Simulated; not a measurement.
# PrC2Ni, PBE: a self-consistent calculation at fixed positions

Program: an electronic-structure code (development build), plane waves with its own PAW datasets. The cell is a known structure type with other elements put in, then strained and with its atoms displaced. It was generated, and needn't be a real material.

## Input

Lengths are in Å, energies in eV and positions fractional. Keys for the starting density, mixing and convergence are left out.

```yaml
crystal:
  lattice:
    - [-3.494949, 0.022607, -0.022305]
    - [0.033184, -2.320953, 3.062751]
    - [0.004607, 2.243574, 3.005019]
  atoms:
    - { symbol: Pr, position: [0.002702, 0.018753, 0.988395], spin: -4.42 }
    - { symbol: C, position: [0.515198, 0.153266, 0.459248] }
    - { symbol: C, position: [0.513881, 0.456969, 0.150537] }
    - { symbol: Ni, position: [0.517431, 0.626463, 0.620754], spin: -2.0 }
kpoints:
  mp_grid: { grid: [5, 5, 5], shift: [0.5, 0.5, 0.5] }
magnetization:
  spin_polarized: true
scf:
  occupations: { method: fermi_dirac, width: 0.0138 }
  lower_state_search: "off"
hamiltonian:
  pseudopotentials: { kind: paw }
  xc: pbe
basis:
  ecutwfc: 420
```

## Result

- Free energy: -13276.8535 eV per cell, -3319.2134 eV per atom (its zero depends on the PAW datasets)
- Valence electrons: 39
- Spin: collinear
- Total spin moment of the cell: about -2.2 μB

Electrons near each atom are the smooth valence density's integral over a sphere (radii in Å: Pr 1.40, C 1.06, Ni 1.38). The spheres may overlap, only waves up to 11 Å⁻¹ are summed, and the values aren't ionic charges. The spin moments are the program's own, from other spheres that don't overlap.

| Atom | Electrons | Spin moment, μB |
|---|---|---|
| Pr 1 | 10.62 | -1.84 |
| C 2 | 4.22 | 0.00 |
| C 3 | 4.21 | 0.00 |
| Ni 4 | 18.43 | -0.07 |

Long-wave Fourier components of the smooth valence density, as its integral over the cell times exp(-iG·r), in electrons:

| h k l | d, Å | Re | Im |
|---|---|---|---|
| 0 1 0 | 3.692 | -4.25 | 6.70 |
| 0 0 1 | 3.603 | -4.64 | 7.74 |
| 1 0 0 | 3.494 | -12.9 | 1.98 |
| 0 1 1 | 3.033 | 2.21 | -10.9 |
| 1 -1 0 | 2.561 | 14.5 | 6.21 |
| 1 1 0 | 2.516 | 12.7 | -8.29 |
| 1 0 1 | 2.512 | 13.0 | -7.29 |
| 1 0 -1 | 2.505 | 14.5 | 5.04 |
| 1 -1 -1 | 2.305 | 4.70 | -9.61 |
| 0 1 -1 | 2.282 | 13.7 | -1.06 |
| 1 1 1 | 2.277 | 6.71 | 9.02 |
| 1 -1 1 | 1.921 | -7.16 | 1.03 |
| 1 1 -1 | 1.900 | -7.13 | 0.95 |
| 0 2 1 | 1.866 | 9.77 | 7.36 |

This state isn't known to be the ground state. An open f shell has many self-consistent states, and a run often ends in a higher one.
